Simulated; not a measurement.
# OSH, r2SCAN50: a self-consistent calculation at fixed positions

Program: an electronic-structure code (development build), plane waves with its own PAW datasets. The system is an isolated atom, molecule or cluster in a periodic box.

## Input

Lengths are in Å, energies in eV and positions fractional. Keys for the starting density, mixing and convergence are left out.

```yaml
crystal:
  lattice:
    - [9.548384, 0.0, 0.0]
    - [0.0, 9.066787, 0.0]
    - [0.0, 0.0, 9.254956]
  atoms:
    - { symbol: O, position: [0.583695259, 0.452887983, 0.567175396], spin: 1.0 }
    - { symbol: S, position: [0.449806475, 0.428277111, 0.449501503] }
    - { symbol: H, position: [0.416304741, 0.571722889, 0.432824604] }
kpoints:
  mp_grid: { grid: [1, 1, 1], shift: [0, 0, 0] }
magnetization:
  spin_polarized: true
scf:
  occupations: { method: gaussian, width: 0.0484 }
hamiltonian:
  pseudopotentials: { kind: paw }
  xc: r2scan50
basis:
  ecutwfc: 500
```

## Result

- Free energy: -1486.0559 eV per cell, -495.3520 eV per atom (its zero depends on the PAW datasets)
- Valence electrons: 13
- k-points at the start of the run: 1
- Spin: collinear
- Total spin moment of the cell: about 1.0 μB

Electrons near each atom are the smooth valence density's integral over a sphere (radii in Å: O 0.95, S 1.32, H 0.66). The spheres may overlap, only waves up to 11 Å⁻¹ are summed, and the values aren't ionic charges. The spin moments are the program's own, from other spheres that don't overlap.

| Atom | Electrons | Spin moment, μB |
|---|---|---|
| O 1 | 5.48 | 0.62 |
| S 2 | 5.70 | 0.04 |
| H 3 | 0.77 | 0.00 |

Long-wave Fourier components of the smooth valence density, as its integral over the cell times exp(-iG·r), in electrons:

| h k l | d, Å | Re | Im |
|---|---|---|---|
| 1 0 0 | 9.548 | -11.0 | 0.93 |
| 0 0 1 | 9.255 | -11.3 | 0.45 |
| 0 1 0 | 9.067 | -11.3 | -3.72 |
| 1 0 1 | 6.646 | 7.80 | -1.08 |
| 1 0 -1 | 6.646 | 11.4 | -0.53 |
| 1 1 0 | 6.575 | 9.93 | 2.15 |
| 1 -1 0 | 6.575 | 9.27 | -4.21 |
| 0 1 1 | 6.477 | 10.0 | 2.64 |
| 0 1 -1 | 6.477 | 9.69 | 3.82 |
| 1 1 1 | 5.360 | -7.14 | -0.99 |
| 1 1 -1 | 5.360 | -10.2 | -2.72 |
| 1 -1 1 | 5.360 | -6.39 | 3.62 |
| 1 -1 -1 | 5.360 | -9.76 | 3.70 |
| 2 0 0 | 4.774 | 6.38 | -1.56 |

This state isn't known to be the ground state.
